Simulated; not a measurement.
# W, r2SCAN: a self-consistent calculation at fixed positions

Program: an electronic-structure code (development build), plane waves with its own PAW datasets. The cell matches entry 9006517 of the Crystallography Open Database, at 1.018 times its volume per atom.

## Input

Lengths are in Å, energies in eV and positions fractional. Keys for the starting density, mixing and convergence are left out.

```yaml
crystal:
  lattice:
    - [-1.613655, 1.613655, 1.613655]
    - [1.613655, -1.613655, 1.613655]
    - [1.613655, 1.613655, -1.613655]
  atoms:
    - { symbol: W, position: [0.0, 0.0, 0.0] }
kpoints:
  mp_grid: { grid: [8, 8, 8], shift: [0.5, 0.5, 0.5] }
magnetization:
  spin_polarized: false
scf:
  occupations: { method: fermi_dirac }
  lower_state_search: "off"
hamiltonian:
  pseudopotentials: { kind: paw }
  xc: r2scan
basis:
  ecutwfc: 500
```

## Result

- Free energy: -10397.2580 eV per cell, -10397.2580 eV per atom (its zero depends on the PAW datasets)
- Energy extrapolated to zero smearing: -10397.2484 eV per cell
- Valence electrons: 14
- k-points at the start of the run: 26
- Spin: not polarised

Electrons near each atom are the smooth valence density's integral over a sphere (radii in Å: W 1.40). The spheres may overlap, only waves up to 11 Å⁻¹ are summed, and the values aren't ionic charges.

| Atom | Electrons |
|---|---|
| W 1 | 12.50 |

Long-wave Fourier components of the smooth valence density, as its integral over the cell times exp(-iG·r), in electrons:

| h k l | d, Å | Re | Im |
|---|---|---|---|
| 0 0 1 | 2.282 | 4.93 | 0.00 |
| 0 1 0 | 2.282 | 4.93 | 0.00 |
| 0 1 -1 | 2.282 | 4.93 | 0.00 |
| 1 0 0 | 2.282 | 4.93 | 0.00 |
| 1 0 -1 | 2.282 | 4.93 | 0.00 |
| 1 -1 0 | 2.282 | 4.93 | 0.00 |
| 1 -1 -1 | 1.614 | 2.27 | 0.00 |
| 1 1 -1 | 1.614 | 2.27 | 0.00 |
| 1 -1 1 | 1.614 | 2.27 | 0.00 |
| 0 1 1 | 1.317 | 1.12 | 0.00 |
| 0 1 -2 | 1.317 | 1.12 | 0.00 |
| 0 2 -1 | 1.317 | 1.12 | 0.00 |
| 1 0 1 | 1.317 | 1.12 | 0.00 |
| 1 0 -2 | 1.317 | 1.12 | 0.00 |

This state isn't known to be the ground state.
